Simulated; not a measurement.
# NaN2Fe, PBE: a self-consistent calculation at fixed positions

Program: an electronic-structure code (development build), plane waves with its own PAW datasets. The cell is a known structure type with other elements put in, at an estimated volume. It was generated, and needn't be a real material.

## Input

Lengths are in Å, energies in eV and positions fractional. Keys for the starting density, mixing and convergence are left out.

```yaml
crystal:
  lattice:
    - [0.0, 2.740167, 0.0]
    - [3.16723959, -1.370084, 0.0]
    - [-0.05363793, 1.370084, -5.22996546]
  atoms:
    - { symbol: Na, position: [0.5, 0.5, 0.5] }
    - { symbol: "N", position: [0.3334, 0.8895, 0.2227] }
    - { symbol: "N", position: [0.6666, 0.1105, 0.7773] }
    - { symbol: Fe, position: [0.0, 0.0, 0.0], spin: 4, spin_axis: [1.0, 0.0, 0.0] }
kpoints:
  mp_grid: { grid: [7, 6, 4], shift: [0.0, 0.0, 0.5] }
magnetization:
  noncollinear: true
  spin_orbit: false
  spin_spiral: { q: [0.28, 0.046, 0.224] }
scf:
  occupations: { method: methfessel_paxton, width: 0.2046 }
hamiltonian:
  pseudopotentials: { kind: paw }
  xc: pbe
basis:
  ecutwfc: 420
```

## Result

- Free energy: -6732.8423 eV per cell, -1683.2106 eV per atom (its zero depends on the PAW datasets)
- Energy extrapolated to zero smearing: -6732.8402 eV per cell
- Valence electrons: 35
- k-points at the start of the run: 84
- Spin: spinor wavefunctions

Electrons near each atom are the smooth valence density's integral over a sphere (radii in Å: Na 1.40, N 1.02, Fe 1.40). The spheres may overlap, only waves up to 11 Å⁻¹ are summed, and the values aren't ionic charges. The spin moments are the program's own, under a smooth weight round each atom that overlaps its neighbours', so an atom can show some of a neighbour's spin and they needn't add up to the total. Each is in the spiral's frame at its atom.

| Atom | Electrons | Spin moment (x, y, z), μB |
|---|---|---|
| Na 1 | 8.59 | 0.00, 0.00, 0.00 |
| N 2 | 4.82 | 0.10, -0.01, 0.00 |
| N 3 | 4.82 | 0.10, 0.01, 0.00 |
| Fe 4 | 16.95 | 2.06, 0.00, 0.00 |

Long-wave Fourier components of the smooth valence density, as its integral over the cell times exp(-iG·r), in electrons:

| h k l | d, Å | Re | Im |
|---|---|---|---|
| 0 0 1 | 5.230 | 7.54 | 0.00 |
| 0 1 0 | 3.167 | 10.3 | 0.00 |
| 0 1 -1 | 2.721 | 13.9 | 0.00 |
| 0 1 1 | 2.697 | 21.7 | 0.00 |
| 0 0 2 | 2.615 | 11.0 | 0.00 |
| 1 -1 1 | 2.447 | 1.08 | 0.00 |
| 1 0 0 | 2.447 | 1.07 | 0.00 |
| 1 0 1 | 2.443 | 10.8 | 0.00 |
| 1 -1 0 | 2.443 | 10.8 | 0.00 |
| 1 -1 2 | 2.044 | 17.1 | 0.00 |
| 1 0 -1 | 2.044 | 17.1 | 0.00 |
| 1 0 2 | 2.036 | 3.83 | 0.00 |
| 1 -1 -1 | 2.036 | 3.84 | 0.00 |
| 0 1 -2 | 2.027 | -0.74 | 0.00 |

This state isn't known to be the ground state.
